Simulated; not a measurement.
# Pd4Lu4Sn2, PBE: a self-consistent calculation at fixed positions

Program: an electronic-structure code (development build), plane waves with its own PAW datasets. The cell is a known structure type with other elements put in, then strained and with its atoms displaced. It was generated, and needn't be a real material.

## Input

Lengths are in Å, energies in eV and positions fractional. Keys for the starting density, mixing and convergence are left out.

```yaml
crystal:
  lattice:
    - [7.797235, -0.010387, -0.029257]
    - [-0.010387, 7.673081, 0.034134]
    - [-0.013538, 0.015795, 3.597651]
  atoms:
    - { symbol: Pd, position: [0.361836, 0.865928, 0.009923] }
    - { symbol: Pd, position: [0.108277, 0.380009, 0.044132] }
    - { symbol: Pd, position: [0.621434, 0.116905, 0.00119] }
    - { symbol: Pd, position: [0.872438, 0.613802, 0.042634] }
    - { symbol: Lu, position: [0.151375, 0.688972, 0.517949] }
    - { symbol: Lu, position: [0.350362, 0.169412, 0.528621] }
    - { symbol: Lu, position: [0.833079, 0.326456, 0.486583] }
    - { symbol: Lu, position: [0.673767, 0.84674, 0.530716] }
    - { symbol: Sn, position: [0.981243, 0.003617, 0.976662] }
    - { symbol: Sn, position: [0.524149, 0.505706, 0.053791] }
kpoints:
  mp_grid: { grid: [3, 3, 5], shift: [0.0, 0.0, 0.0] }
magnetization:
  spin_polarized: false
scf:
  occupations: { method: fermi_dirac }
  lower_state_search: "off"
hamiltonian:
  pseudopotentials: { kind: paw }
  xc: pbe
basis:
  ecutwfc: 420
```

## Result

- Free energy: -98877.5170 eV per cell, -9887.7517 eV per atom (its zero depends on the PAW datasets)
- Energy extrapolated to zero smearing: -98877.3937 eV per cell
- Valence electrons: 200
- k-points at the start of the run: 23
- Spin: not polarised

Electrons near each atom are the smooth valence density's integral over a sphere (radii in Å: Pd 1.40, Lu 1.40, Sn 1.40). The spheres may overlap, only waves up to 11 Å⁻¹ are summed, and the values aren't ionic charges.

| Atom | Electrons |
|---|---|
| Pd 1 | 17.37 |
| Pd 2 | 17.39 |
| Pd 3 | 17.49 |
| Pd 4 | 17.47 |
| Lu 5 | 22.90 |
| Lu 6 | 22.86 |
| Lu 7 | 22.96 |
| Lu 8 | 22.92 |
| Sn 9 | 12.27 |
| Sn 10 | 12.21 |

Long-wave Fourier components of the smooth valence density, as its integral over the cell times exp(-iG·r), in electrons:

| h k l | d, Å | Re | Im |
|---|---|---|---|
| 1 0 0 | 7.797 | 2.50 | 6.81 |
| 0 1 0 | 7.673 | 3.85 | 0.66 |
| 1 -1 0 | 5.476 | -35.1 | -4.47 |
| 1 1 0 | 5.462 | -27.1 | 2.05 |
| 2 0 0 | 3.898 | -13.5 | 0.53 |
| 0 2 0 | 3.836 | -19.9 | 3.18 |
| 0 0 1 | 3.598 | -4.46 | -2.30 |
| 2 -1 0 | 3.479 | -28.0 | 7.46 |
| 2 1 0 | 3.472 | 18.5 | -2.90 |
| 1 -2 0 | 3.446 | 13.3 | 5.39 |
| 1 2 0 | 3.439 | -17.9 | 12.8 |
| 1 0 -1 | 3.276 | -2.16 | 3.36 |
| 0 1 1 | 3.268 | -6.37 | 13.1 |
| 1 0 1 | 3.257 | 2.79 | -3.25 |

This state isn't known to be the ground state.
